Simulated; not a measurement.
# PrBi, PBE: a self-consistent calculation at fixed positions

Program: an electronic-structure code (development build), plane waves with its own PAW datasets. The cell is strained, with displaced atoms. It was generated, and needn't be a real material.

## Input

Lengths are in Å, energies in eV and positions fractional. Keys for the starting density, mixing and convergence are left out.

```yaml
crystal:
  lattice:
    - [0.044602, 3.05342, 3.164158]
    - [3.102107, -0.003469, 3.212229]
    - [3.270492, 3.269875, -0.171854]
  atoms:
    - { symbol: Pr, position: [0.950707, 0.027178, 0.031911] }
    - { symbol: Bi, position: [0.511159, 0.510642, 0.47257] }
kpoints:
  mp_grid: { grid: [5, 5, 5], shift: [0.0, 0.5, 0.0] }
magnetization:
  spin_polarized: false
scf:
  occupations: { method: fermi_dirac }
  lower_state_search: "off"
hamiltonian:
  pseudopotentials: { kind: paw }
  xc: pbe
basis:
  ecutwfc: 420
```

## Result

- Free energy: -19332.0492 eV per cell, -9666.0246 eV per atom (its zero depends on the PAW datasets)
- Energy extrapolated to zero smearing: -19331.8008 eV per cell
- Valence electrons: 28
- k-points at the start of the run: 63
- Spin: not polarised

Electrons near each atom are the smooth valence density's integral over a sphere (radii in Å: Pr 1.40, Bi 1.40). The spheres may overlap, only waves up to 11 Å⁻¹ are summed, and the values aren't ionic charges.

| Atom | Electrons |
|---|---|
| Pr 1 | 10.44 |
| Bi 2 | 13.09 |

Long-wave Fourier components of the smooth valence density, as its integral over the cell times exp(-iG·r), in electrons:

| h k l | d, Å | Re | Im |
|---|---|---|---|
| 0 0 1 | 3.909 | -2.54 | -3.27 |
| 1 1 1 | 3.644 | -2.49 | -0.79 |
| 0 1 0 | 3.641 | -2.57 | -0.56 |
| 1 0 0 | 3.570 | -2.79 | 2.79 |
| 1 1 0 | 3.267 | 14.8 | -0.32 |
| 0 1 1 | 3.157 | 13.8 | -1.27 |
| 1 0 1 | 3.153 | 14.2 | 1.50 |
| 0 1 -1 | 2.348 | 9.21 | -1.23 |
| 1 0 -1 | 2.311 | 8.49 | 0.41 |
| 1 1 2 | 2.308 | 8.81 | 0.22 |
| 1 2 1 | 2.232 | 8.44 | -0.92 |
| 2 1 1 | 2.197 | 8.20 | 0.61 |
| 1 -1 0 | 2.161 | 7.66 | 1.40 |
| 1 1 -1 | 2.029 | -1.73 | 2.23 |

This state isn't known to be the ground state.
